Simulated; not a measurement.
# P2Sn2, a composed functional: a self-consistent calculation at fixed positions

Program: an electronic-structure code (development build), plane waves with its own PAW datasets. The cell is disordered. It was generated, and needn't be a real material.

## Input

Lengths are in Å, energies in eV and positions fractional. Keys for the starting density, mixing and convergence are left out.

```yaml
crystal:
  lattice:
    - [4.109663, 0.624784, 0.703716]
    - [-0.81323, 4.965505, -0.361381]
    - [-0.409547, 0.274472, 4.297329]
  atoms:
    - { symbol: P, position: [0.909864, 0.646385, 0.242263] }
    - { symbol: P, position: [0.192877, 0.189406, 0.4457] }
    - { symbol: Sn, position: [0.356911, 0.691039, 0.705696] }
    - { symbol: Sn, position: [0.74583, 0.144752, 0.982268] }
kpoints:
  mp_grid: { grid: [4, 4, 4], shift: [0.5, 0.5, 0.0] }
magnetization:
  spin_polarized: false
scf:
  occupations: { method: fermi_dirac }
  lower_state_search: "off"
hamiltonian:
  pseudopotentials: { kind: paw }
  xc: { exchange: { b88: 0.24, slater: 0.76 }, correlation: pbe }
basis:
  ecutwfc: 420
```

## Result

- Free energy: -13195.5065 eV per cell, -3298.8766 eV per atom (its zero depends on the PAW datasets)
- Energy extrapolated to zero smearing: -13195.4764 eV per cell
- Valence electrons: 38
- k-points at the start of the run: 32
- Spin: not polarised

Electrons near each atom are the smooth valence density's integral over a sphere (radii in Å: P 1.39, Sn 1.40). The spheres may overlap, only waves up to 11 Å⁻¹ are summed, and the values aren't ionic charges.

| Atom | Electrons |
|---|---|
| P 1 | 4.17 |
| P 2 | 4.17 |
| Sn 3 | 12.11 |
| Sn 4 | 12.11 |

Long-wave Fourier components of the smooth valence density, as its integral over the cell times exp(-iG·r), in electrons:

| h k l | d, Å | Re | Im |
|---|---|---|---|
| 0 1 0 | 5.043 | 2.01 | 1.14 |
| 0 0 1 | 4.311 | 4.77 | 7.11 |
| 1 0 0 | 4.200 | -3.16 | 1.06 |
| 0 1 1 | 3.291 | -0.65 | -8.63 |
| 1 -1 0 | 3.266 | -9.49 | 10.6 |
| 0 1 -1 | 3.263 | 11.4 | -5.70 |
| 1 1 0 | 3.190 | 11.5 | 2.24 |
| 1 0 1 | 3.142 | 6.47 | 5.00 |
| 1 0 -1 | 2.891 | -4.67 | 17.0 |
| 1 -1 1 | 2.681 | -13.8 | -1.97 |
| 1 1 1 | 2.653 | 6.12 | 14.6 |
| 1 -1 -1 | 2.532 | 1.68 | 6.61 |
| 0 2 0 | 2.522 | -7.76 | -13.0 |
| 1 1 -1 | 2.484 | 2.44 | -2.45 |

This state isn't known to be the ground state.
